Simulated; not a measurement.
# O12Ni2Sr4Mo2, r2SCAN: a self-consistent calculation at fixed positions

Program: an electronic-structure code (development build), plane waves with its own PAW datasets. The cell is disordered. It was generated, and needn't be a real material.

## Input

Lengths are in Å, energies in eV and positions fractional. Keys for the starting density, mixing and convergence are left out.

```yaml
crystal:
  lattice:
    - [5.569501, 0.560398, 0.139758]
    - [1.144846, 6.776493, 0.368361]
    - [-0.490907, -0.266636, 6.809892]
  atoms:
    - { symbol: O, position: [0.199088, 0.89354, 0.631364] }
    - { symbol: O, position: [0.891632, 0.961301, 0.583641] }
    - { symbol: O, position: [0.003259, 0.35748, 0.433843] }
    - { symbol: O, position: [0.205314, 0.321399, 0.938962] }
    - { symbol: O, position: [0.168604, 0.243518, 0.631922] }
    - { symbol: O, position: [0.861593, 0.766143, 0.997104] }
    - { symbol: O, position: [0.130991, 0.818857, 0.037151] }
    - { symbol: O, position: [0.72002, 0.114044, 0.138877] }
    - { symbol: O, position: [0.663661, 0.159251, 0.501803] }
    - { symbol: O, position: [0.454457, 0.684149, 0.754873] }
    - { symbol: O, position: [0.711186, 0.871216, 0.178866] }
    - { symbol: O, position: [0.895051, 0.825571, 0.38206] }
    - { symbol: Ni, position: [0.136793, 0.198665, 0.194274] }
    - { symbol: Ni, position: [0.636358, 0.440614, 0.604404] }
    - { symbol: Sr, position: [0.256958, 0.557886, 0.29026] }
    - { symbol: Sr, position: [0.039065, 0.605647, 0.707447] }
    - { symbol: Sr, position: [0.529878, 0.015151, 0.815153] }
    - { symbol: Sr, position: [0.707192, 0.466195, 0.018293] }
    - { symbol: Mo, position: [0.439045, 0.919862, 0.397515] }
    - { symbol: Mo, position: [0.007125, 0.092837, 0.85575] }
kpoints:
  mp_grid: { grid: [4, 3, 3], shift: [0.0, 0.0, 0.5] }
magnetization:
  spin_polarized: false
scf:
  occupations: { method: fermi_dirac }
  lower_state_search: "off"
hamiltonian:
  pseudopotentials: { kind: paw }
  xc: r2scan
basis:
  ecutwfc: 500
```

## Result

- Free energy: -42641.6120 eV per cell, -2132.0806 eV per atom (its zero depends on the PAW datasets)
- Energy extrapolated to zero smearing: -42641.3744 eV per cell
- Valence electrons: 176
- k-points at the start of the run: 19
- Spin: not polarised

Electrons near each atom are the smooth valence density's integral over a sphere (radii in Å: O 0.95, Ni 1.38, Sr 1.40, Mo 1.40). The spheres may overlap, only waves up to 11 Å⁻¹ are summed, and the values aren't ionic charges.

| Atom | Electrons |
|---|---|
| O 1 | 5.66 |
| O 2 | 5.62 |
| O 3 | 5.55 |
| O 4 | 5.63 |
| O 5 | 5.56 |
| O 6 | 5.66 |
| O 7 | 5.54 |
| O 8 | 5.50 |
| O 9 | 5.52 |
| O 10 | 5.60 |
| O 11 | 5.56 |
| O 12 | 5.56 |
| Ni 13 | 17.69 |
| Ni 14 | 17.56 |
| Sr 15 | 8.20 |
| Sr 16 | 8.26 |
| Sr 17 | 8.33 |
| Sr 18 | 8.21 |
| Mo 19 | 12.39 |
| Mo 20 | 12.64 |

Long-wave Fourier components of the smooth valence density, as its integral over the cell times exp(-iG·r), in electrons:

| h k l | d, Å | Re | Im |
|---|---|---|---|
| 0 0 1 | 6.823 | -7.44 | 5.79 |
| 0 1 0 | 6.635 | 15.0 | -11.4 |
| 1 0 0 | 5.391 | 14.9 | -0.20 |
| 1 1 0 | 4.864 | 1.47 | -14.3 |
| 0 1 1 | 4.798 | 3.12 | -10.6 |
| 0 1 -1 | 4.717 | 9.52 | 7.04 |
| 1 0 -1 | 4.344 | 22.1 | 0.73 |
| 1 0 1 | 4.125 | 7.68 | -9.14 |
| 1 1 -1 | 4.029 | -11.1 | -17.6 |
| 1 1 1 | 3.896 | -3.78 | 20.4 |
| 1 -1 0 | 3.727 | 13.3 | 5.00 |
| 0 0 2 | 3.412 | -1.25 | -15.7 |
| 1 -1 -1 | 3.337 | -1.34 | 7.67 |
| 0 2 0 | 3.317 | 3.14 | 7.70 |

This state isn't known to be the ground state.
